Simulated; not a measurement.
# Ni3SrHf, r2SCAN: a self-consistent calculation at fixed positions

Program: an electronic-structure code (development build), plane waves with its own PAW datasets. The cell is disordered. It was generated, and needn't be a real material.

## Input

Lengths are in Å, energies in eV and positions fractional. Keys for the starting density, mixing and convergence are left out.

```yaml
crystal:
  lattice:
    - [4.245234, -0.83142, -0.023524]
    - [-0.045939, 3.881327, -0.120493]
    - [-0.540366, -0.347007, 4.845416]
  atoms:
    - { symbol: Ni, position: [0.466705, 0.092208, 0.152069] }
    - { symbol: Ni, position: [0.074511, 0.597179, 0.885503] }
    - { symbol: Ni, position: [0.538894, 0.465386, 0.841309] }
    - { symbol: Sr, position: [0.802471, 0.993834, 0.598244] }
    - { symbol: Hf, position: [0.203331, 0.546371, 0.379286] }
kpoints:
  mp_grid: { grid: [4, 5, 4], shift: [0.0, 0.0, 0.0] }
magnetization:
  spin_polarized: false
scf:
  occupations: { method: fermi_dirac }
  lower_state_search: "off"
hamiltonian:
  pseudopotentials: { kind: paw }
  xc: r2scan
basis:
  ecutwfc: 500
```

## Result

- Free energy: -36820.0394 eV per cell, -7364.0079 eV per atom (its zero depends on the PAW datasets)
- Energy extrapolated to zero smearing: -36819.9904 eV per cell
- Valence electrons: 90
- k-points at the start of the run: 42
- Spin: not polarised

Electrons near each atom are the smooth valence density's integral over a sphere (radii in Å: Ni 1.38, Sr 1.40, Hf 1.40). The spheres may overlap, only waves up to 11 Å⁻¹ are summed, and the values aren't ionic charges.

| Atom | Electrons |
|---|---|
| Ni 1 | 17.86 |
| Ni 2 | 18.16 |
| Ni 3 | 18.08 |
| Sr 4 | 8.65 |
| Hf 5 | 24.21 |

Long-wave Fourier components of the smooth valence density, as its integral over the cell times exp(-iG·r), in electrons:

| h k l | d, Å | Re | Im |
|---|---|---|---|
| 0 0 1 | 4.826 | 8.41 | 0.10 |
| 1 0 0 | 4.203 | -8.35 | -20.2 |
| 0 1 0 | 3.773 | -27.4 | 2.99 |
| 1 0 -1 | 3.384 | 5.08 | -1.43 |
| 0 1 -1 | 3.169 | 4.78 | 10.1 |
| 1 -1 0 | 3.168 | -19.3 | 1.40 |
| 1 0 1 | 2.991 | -25.4 | 9.33 |
| 0 1 1 | 2.808 | -5.98 | -17.2 |
| 1 -1 1 | 2.661 | 2.27 | -6.78 |
| 1 -1 -1 | 2.635 | -8.72 | -37.5 |
| 1 1 0 | 2.548 | -4.02 | 34.1 |
| 1 1 -1 | 2.417 | -10.0 | -19.2 |
| 0 0 2 | 2.413 | -5.70 | 23.0 |
| 1 0 -2 | 2.214 | -5.75 | -14.2 |

This state isn't known to be the ground state.
